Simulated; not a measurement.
# Ge2Li2Al2, a composed functional: a self-consistent calculation at fixed positions

Program: an electronic-structure code (development build), plane waves with its own PAW datasets. The cell is strained, with displaced atoms. It was generated, and needn't be a real material.

## Input

Lengths are in Å, energies in eV and positions fractional. Keys for the starting density, mixing and convergence are left out.

```yaml
crystal:
  lattice:
    - [-2.980364, -0.086367, 2.94775]
    - [3.00011, -0.01436, 2.967496]
    - [0.072008, 5.81809, -0.100727]
  atoms:
    - { symbol: Ge, position: [0.030597, 0.01502, 0.497027] }
    - { symbol: Ge, position: [0.48613, 0.493861, 0.986406] }
    - { symbol: Li, position: [0.038778, 0.501915, 0.746821] }
    - { symbol: Li, position: [0.470833, 0.997887, 0.226514] }
    - { symbol: Al, position: [0.995449, 0.473653, 0.243322] }
    - { symbol: Al, position: [0.513105, 0.017709, 0.716506] }
kpoints:
  mp_grid: { grid: [4, 4, 3], shift: [0.0, 0.5, 0.5] }
magnetization:
  spin_polarized: false
scf:
  occupations: { method: fermi_dirac }
  lower_state_search: "off"
hamiltonian:
  pseudopotentials: { kind: paw }
  xc: { exchange: { rpw86: 0.5, slater: 0.5 }, correlation: pbesol }
basis:
  ecutwfc: 420
```

## Result

- Free energy: -9977.8271 eV per cell, -1662.9712 eV per atom (its zero depends on the PAW datasets)
- Energy extrapolated to zero smearing: -9977.8222 eV per cell
- Valence electrons: 40
- k-points at the start of the run: 24
- Spin: not polarised

Electrons near each atom are the smooth valence density's integral over a sphere (radii in Å: Ge 1.40, Li 1.40, Al 1.40). The spheres may overlap, only waves up to 11 Å⁻¹ are summed, and the values aren't ionic charges.

| Atom | Electrons |
|---|---|
| Ge 1 | 13.34 |
| Ge 2 | 13.25 |
| Li 3 | 3.06 |
| Li 4 | 2.99 |
| Al 5 | 2.14 |
| Al 6 | 2.18 |

Long-wave Fourier components of the smooth valence density, as the integral over the cell of the density times exp(-iG·r), in electrons:

| h k l | d, Å | Re | Im |
|---|---|---|---|
| 0 0 1 | 5.814 | -0.02 | 0.83 |
| 0 1 0 | 4.220 | -0.03 | -1.84 |
| 1 0 0 | 4.189 | -0.19 | -4.01 |
| 1 0 -1 | 3.468 | -21.1 | -0.11 |
| 0 1 -1 | 3.427 | -20.7 | 4.10 |
| 0 1 1 | 3.403 | -20.7 | -2.91 |
| 1 0 1 | 3.333 | -20.4 | 2.33 |
| 1 -1 0 | 2.990 | 14.8 | -0.32 |
| 1 1 0 | 2.956 | 14.4 | -1.43 |
| 0 0 2 | 2.907 | 14.6 | 1.17 |
| 1 -1 -1 | 2.686 | 0.52 | 0.67 |
| 1 1 -1 | 2.673 | 1.12 | 3.05 |
| 1 -1 1 | 2.632 | -0.89 | 1.86 |
| 1 1 1 | 2.599 | -0.93 | 4.20 |

This state isn't known to be the ground state.
